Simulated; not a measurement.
# Rh8Eu8In8, PBE: a self-consistent calculation at fixed positions

Program: an electronic-structure code (development build), plane waves with its own PAW datasets. The cell is a crystal's, with a point defect. It was generated, and needn't be a real material.

## Input

Lengths are in Å, energies in eV and positions fractional. Keys for the starting density, mixing and convergence are left out.

```yaml
crystal:
  lattice:
    - [7.816251, -0.133731, 0.15562]
    - [-0.167234, 9.594286, 0.376917]
    - [0.173568, 0.336168, 8.233123]
  atoms:
    - { symbol: Rh, position: [0.27915, 0.138524, 0.387548] }
    - { symbol: Rh, position: [0.278332, 0.631603, 0.388082] }
    - { symbol: Rh, position: [0.229898, 0.381854, 0.897699] }
    - { symbol: Rh, position: [0.213552, 0.863108, 0.87791] }
    - { symbol: Rh, position: [0.787546, 0.147683, 0.121403] }
    - { symbol: Rh, position: [0.78629, 0.628197, 0.11887] }
    - { symbol: Rh, position: [0.741459, 0.36807, 0.612777] }
    - { symbol: Rh, position: [0.714121, 0.89028, 0.619074] }
    - { symbol: Eu, position: [0.0157, 0.128181, 0.69088] }
    - { symbol: Eu, position: [0.026625, 0.621976, 0.677277] }
    - { symbol: Eu, position: [0.478896, 0.371117, 0.183057] }
    - { symbol: Eu, position: [0.462167, 0.874393, 0.181428] }
    - { symbol: In, position: [0.521869, 0.120659, 0.798962] }
    - { symbol: Eu, position: [0.529278, 0.620438, 0.814981] }
    - { symbol: Eu, position: [0.960089, 0.390652, 0.317543] }
    - { symbol: Eu, position: [0.97293, 0.871788, 0.302309] }
    - { symbol: In, position: [0.180359, 0.126814, 0.067162] }
    - { symbol: In, position: [0.164656, 0.623525, 0.064077] }
    - { symbol: In, position: [0.341811, 0.382844, 0.561067] }
    - { symbol: In, position: [0.349354, 0.867459, 0.567314] }
    - { symbol: In, position: [0.659495, 0.128573, 0.41719] }
    - { symbol: In, position: [0.650495, 0.626851, 0.435789] }
    - { symbol: In, position: [0.836895, 0.368013, 0.919385] }
    - { symbol: Eu, position: [0.844502, 0.87488, 0.933657] }
kpoints:
  mp_grid: { grid: [3, 2, 3], shift: [0.5, 0.5, 0.0] }
magnetization:
  spin_polarized: false
scf:
  occupations: { method: fermi_dirac }
  lower_state_search: "off"
hamiltonian:
  pseudopotentials: { kind: paw }
  xc: pbe
basis:
  ecutwfc: 420
```

## Result

- Free energy: -166095.4254 eV per cell, -6920.6427 eV per atom (its zero depends on the PAW datasets)
- Energy extrapolated to zero smearing: -166091.8977 eV per cell
- Valence electrons: 376
- k-points at the start of the run: 9
- Spin: not polarised

Electrons near each atom are the smooth valence density's integral over a sphere (radii in Å: Rh 1.40, Eu 1.40, In 1.40). The spheres may overlap, only waves up to 11 Å⁻¹ are summed, and the values aren't ionic charges.

| Atom | Electrons |
|---|---|
| Rh 1 | 16.06 |
| Rh 2 | 16.12 |
| Rh 3 | 16.08 |
| Rh 4 | 16.12 |
| Rh 5 | 16.14 |
| Rh 6 | 16.13 |
| Rh 7 | 16.10 |
| Rh 8 | 16.09 |
| Eu 9 | 14.68 |
| Eu 10 | 14.68 |
| Eu 11 | 14.69 |
| Eu 12 | 14.68 |
| In 13 | 11.26 |
| Eu 14 | 14.68 |
| Eu 15 | 14.70 |
| Eu 16 | 14.68 |
| In 17 | 11.46 |
| In 18 | 11.53 |
| In 19 | 11.45 |
| In 20 | 11.47 |
| In 21 | 11.51 |
| In 22 | 11.47 |
| In 23 | 11.54 |
| Eu 24 | 14.91 |

Long-wave Fourier components of the smooth valence density, as the integral over the cell of the density times exp(-iG·r), in electrons:

| h k l | d, Å | Re | Im |
|---|---|---|---|
| 0 1 0 | 9.566 | -4.15 | 3.93 |
| 0 0 1 | 8.208 | 1.29 | -2.48 |
| 1 0 0 | 7.807 | 5.39 | 2.86 |
| 0 1 1 | 6.495 | -2.75 | 4.46 |
| 1 -1 0 | 6.161 | -2.68 | 2.59 |
| 0 1 -1 | 5.994 | 5.21 | 2.64 |
| 1 1 0 | 5.942 | 4.82 | 2.04 |
| 1 0 1 | 5.783 | 17.3 | 3.50 |
| 1 0 -1 | 5.539 | 19.8 | -4.48 |
| 1 1 1 | 5.015 | 3.71 | 6.05 |
| 1 -1 -1 | 4.971 | 16.3 | -4.55 |
| 1 -1 1 | 4.885 | 0.89 | -0.69 |
| 0 2 0 | 4.783 | -6.63 | 5.71 |
| 1 1 -1 | 4.633 | 0.48 | 0.56 |

This state isn't known to be the ground state. Spin polarisation was switched off, and a magnetic state may lie much lower.
